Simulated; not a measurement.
# Cl4Be2, a composed functional: a self-consistent calculation at fixed positions

Program: an electronic-structure code (development build), plane waves with its own PAW datasets. The cell is strained, with displaced atoms. It was generated, and needn't be a real material.

## Input

Lengths are in Å, energies in eV and positions fractional. Keys for the starting density, mixing and convergence are left out.

```yaml
crystal:
  lattice:
    - [0.111808, 0.071752, 5.611157]
    - [5.146489, 0.160724, 0.113049]
    - [2.666462, 4.990312, -2.681742]
  atoms:
    - { symbol: Cl, position: [0.127437, 0.086202, 0.227193] }
    - { symbol: Cl, position: [0.892541, 0.899792, 0.791266] }
    - { symbol: Cl, position: [0.385041, 0.305572, 0.778398] }
    - { symbol: Cl, position: [0.599124, 0.681365, 0.214666] }
    - { symbol: Be, position: [0.249623, 0.992678, 0.004848] }
    - { symbol: Be, position: [0.751697, 0.985996, 0.991276] }
kpoints:
  mp_grid: { grid: [2, 3, 2], shift: [0, 0, 0] }
magnetization:
  spin_polarized: false
scf:
  occupations: { method: fermi_dirac, width: 0.0573 }
hamiltonian:
  pseudopotentials: { kind: paw }
  xc:
    exchange: pbe
    correlation: pbe
    exx: { coeff: 0.14, omega: 0.114 }
basis:
  ecutwfc: 420
```

## Result

The hybrid ran on the mesh above. Its free energy and density were then corrected to a 4×4×4 mesh, by adding the change that a PBE run showed between the two meshes.

- Free energy: -4513.5322 eV per cell, -752.2554 eV per atom (its zero depends on the PAW datasets)
- Valence electrons: 32
- k-points at the start of the run: 8
- Spin: not polarised

Electrons near each atom are the smooth valence density's integral over a sphere (radii in Å: Cl 1.28, Be 1.31). The spheres may overlap, only waves up to 11 Å⁻¹ are summed, and the values aren't ionic charges.

| Atom | Electrons |
|---|---|
| Cl 1 | 6.28 |
| Cl 2 | 6.33 |
| Cl 3 | 6.32 |
| Cl 4 | 6.33 |
| Be 5 | 2.58 |
| Be 6 | 2.41 |

Long-wave Fourier components of the smooth valence density, as its integral over the cell times exp(-iG·r), in electrons:

| h k l | d, Å | Re | Im |
|---|---|---|---|
| 0 0 1 | 4.938 | 6.61 | -0.08 |
| 1 0 0 | 4.927 | -0.49 | -0.97 |
| 1 0 -1 | 4.825 | 0.56 | -0.27 |
| 0 1 1 | 4.674 | 6.89 | 0.74 |
| 0 1 0 | 4.448 | 6.63 | 0.33 |
| 1 1 0 | 3.866 | -0.35 | -0.32 |
| 1 -1 -1 | 3.713 | 0.52 | -0.14 |
| 1 1 1 | 3.141 | -14.2 | -0.35 |
| 1 -1 -2 | 3.007 | -12.8 | 0.15 |
| 1 1 -1 | 2.956 | 12.9 | 0.67 |
| 1 -1 0 | 2.929 | 12.6 | -0.67 |
| 1 0 1 | 2.869 | -0.42 | 0.59 |
| 0 1 2 | 2.851 | -1.03 | 0.96 |
| 1 0 -2 | 2.809 | 0.52 | -0.15 |

This state isn't known to be the ground state.
